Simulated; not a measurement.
# S4Na5CaAu2, LDA: a self-consistent calculation at fixed positions

Program: an electronic-structure code (development build), plane waves with its own PAW datasets. The cell is a crystal's, with a point defect. It was generated, and needn't be a real material.

## Input

Lengths are in Å, energies in eV and positions fractional. Keys for the starting density, mixing and convergence are left out.

```yaml
crystal:
  lattice:
    - [4.008826, 2.216323, 5.763035]
    - [-3.968607, 2.243699, 5.72461]
    - [0.043818, -4.512961, 5.764785]
  atoms:
    - { symbol: S, position: [0.163752, 0.147381, 0.131821] }
    - { symbol: S, position: [0.355797, 0.384479, 0.354031] }
    - { symbol: S, position: [0.840752, 0.880182, 0.895293] }
    - { symbol: S, position: [0.653121, 0.621202, 0.653429] }
    - { symbol: Na, position: [0.998368, 0.536049, 0.219215] }
    - { symbol: Na, position: [0.232733, 0.947966, 0.579592] }
    - { symbol: Na, position: [0.543281, 0.268798, 0.950737] }
    - { symbol: Ca, position: [0.032697, 0.490588, 0.736053] }
    - { symbol: Na, position: [0.750531, 0.045267, 0.458008] }
    - { symbol: Na, position: [0.475983, 0.727272, 0.011378] }
    - { symbol: Au, position: [0.983306, 0.02893, 0.987252] }
    - { symbol: Au, position: [0.503636, 0.46408, 0.532429] }
kpoints:
  mp_grid: { grid: [3, 3, 3], shift: [0.0, 0.5, 0.0] }
magnetization:
  spin_polarized: false
scf:
  occupations: { method: fermi_dirac }
  lower_state_search: "off"
hamiltonian:
  pseudopotentials: { kind: paw }
  xc: lda
basis:
  ecutwfc: 420
```

## Result

- Free energy: -38323.3520 eV per cell, -3193.6127 eV per atom (its zero depends on the PAW datasets)
- Energy extrapolated to zero smearing: -38323.2823 eV per cell
- Valence electrons: 117
- k-points at the start of the run: 14
- Spin: not polarised

Electrons near each atom are the smooth valence density's integral over a sphere (radii in Å: S 1.32, Na 1.40, Ca 1.40, Au 1.40). The spheres may overlap, only waves up to 11 Å⁻¹ are summed, and the values aren't ionic charges.

| Atom | Electrons |
|---|---|
| S 1 | 5.17 |
| S 2 | 5.28 |
| S 3 | 5.41 |
| S 4 | 5.28 |
| Na 5 | 8.26 |
| Na 6 | 8.23 |
| Na 7 | 8.34 |
| Ca 8 | 8.39 |
| Na 9 | 8.22 |
| Na 10 | 8.28 |
| Au 11 | 17.96 |
| Au 12 | 17.88 |

Long-wave Fourier components of the smooth valence density, as its integral over the cell times exp(-iG·r), in electrons:

| h k l | d, Å | Re | Im |
|---|---|---|---|
| 1 0 0 | 6.374 | 0.52 | 1.62 |
| 0 1 0 | 6.371 | -3.46 | -5.76 |
| 0 0 1 | 6.293 | 3.52 | 8.26 |
| 1 1 1 | 5.750 | 2.64 | 1.14 |
| 1 0 1 | 5.412 | 18.8 | -1.55 |
| 0 1 1 | 5.348 | 17.8 | 0.47 |
| 1 1 0 | 5.297 | 23.5 | 5.29 |
| 1 -1 0 | 3.989 | 24.2 | 1.07 |
| 0 1 -1 | 3.928 | 22.9 | 1.27 |
| 1 0 -1 | 3.905 | 22.9 | 5.48 |
| 2 1 1 | 3.658 | 22.0 | 4.09 |
| 1 1 2 | 3.643 | 21.1 | 3.05 |
| 1 2 1 | 3.636 | 21.0 | 3.83 |
| 1 -1 1 | 3.384 | 7.36 | 9.97 |

This state isn't known to be the ground state.
